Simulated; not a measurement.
# SO2H2, LC-ωPBE: a self-consistent calculation at fixed positions

Program: an electronic-structure code (development build), plane waves with its own PAW datasets. The system is an isolated atom, molecule or cluster in a periodic box.

## Input

Lengths are in Å, energies in eV and positions fractional. Keys for the starting density, mixing and convergence are left out.

```yaml
crystal:
  lattice:
    - [14.44797, 0.0, 0.0]
    - [0.0, 14.44797, 0.0]
    - [0.0, 0.0, 14.44797]
  atoms:
    - { symbol: S, position: [0.5, 0.5, 0.5] }
    - { symbol: O, position: [0.59817388, 0.5, 0.568106217] }
    - { symbol: H, position: [0.586772578, 0.5, 0.634326407] }
    - { symbol: O, position: [0.40182612, 0.5, 0.568106217] }
    - { symbol: H, position: [0.413227422, 0.5, 0.634326407] }
kpoints:
  mp_grid: { grid: [1, 1, 1], shift: [0, 0, 0] }
magnetization:
  spin_polarized: false
scf:
  occupations: { method: gaussian, width: 0.12 }
hamiltonian:
  pseudopotentials: { kind: paw }
  xc: lc_wpbe
basis:
  ecutwfc: 420
```

## Result

- Free energy: -2068.8083 eV per cell, -413.7617 eV per atom (its zero depends on the PAW datasets)
- Valence electrons: 20
- k-points at the start of the run: 1
- Spin: not polarised

Electrons near each atom are the smooth valence density's integral over a sphere (radii in Å: S 1.32, O 0.95, H 0.66). The spheres may overlap, only waves up to 11 Å⁻¹ are summed, and the values aren't ionic charges.

| Atom | Electrons |
|---|---|
| S 1 | 5.75 |
| O 2 | 5.86 |
| H 3 | 1.03 |
| O 4 | 5.86 |
| H 5 | 1.03 |

Long-wave Fourier components of the smooth valence density, as its integral over the cell times exp(-iG·r), in electrons:

| h k l | d, Å | Re | Im |
|---|---|---|---|
| 0 0 1 | 14.448 | -18.0 | 6.20 |
| 0 1 0 | 14.448 | -19.5 | 0.00 |
| 1 0 0 | 14.448 | -17.0 | 0.00 |
| 0 1 1 | 10.216 | 17.5 | -6.10 |
| 0 1 -1 | 10.216 | 17.5 | 6.10 |
| 1 0 1 | 10.216 | 15.4 | -5.00 |
| 1 0 -1 | 10.216 | 15.4 | 5.00 |
| 1 1 0 | 10.216 | 16.6 | 0.00 |
| 1 -1 0 | 10.216 | 16.6 | 0.00 |
| 1 1 1 | 8.341 | -15.0 | 4.91 |
| 1 1 -1 | 8.341 | -15.0 | -4.91 |
| 1 -1 1 | 8.341 | -15.0 | 4.91 |
| 1 -1 -1 | 8.341 | -15.0 | -4.91 |
| 0 0 2 | 7.224 | 12.8 | -10.3 |

This state isn't known to be the ground state.
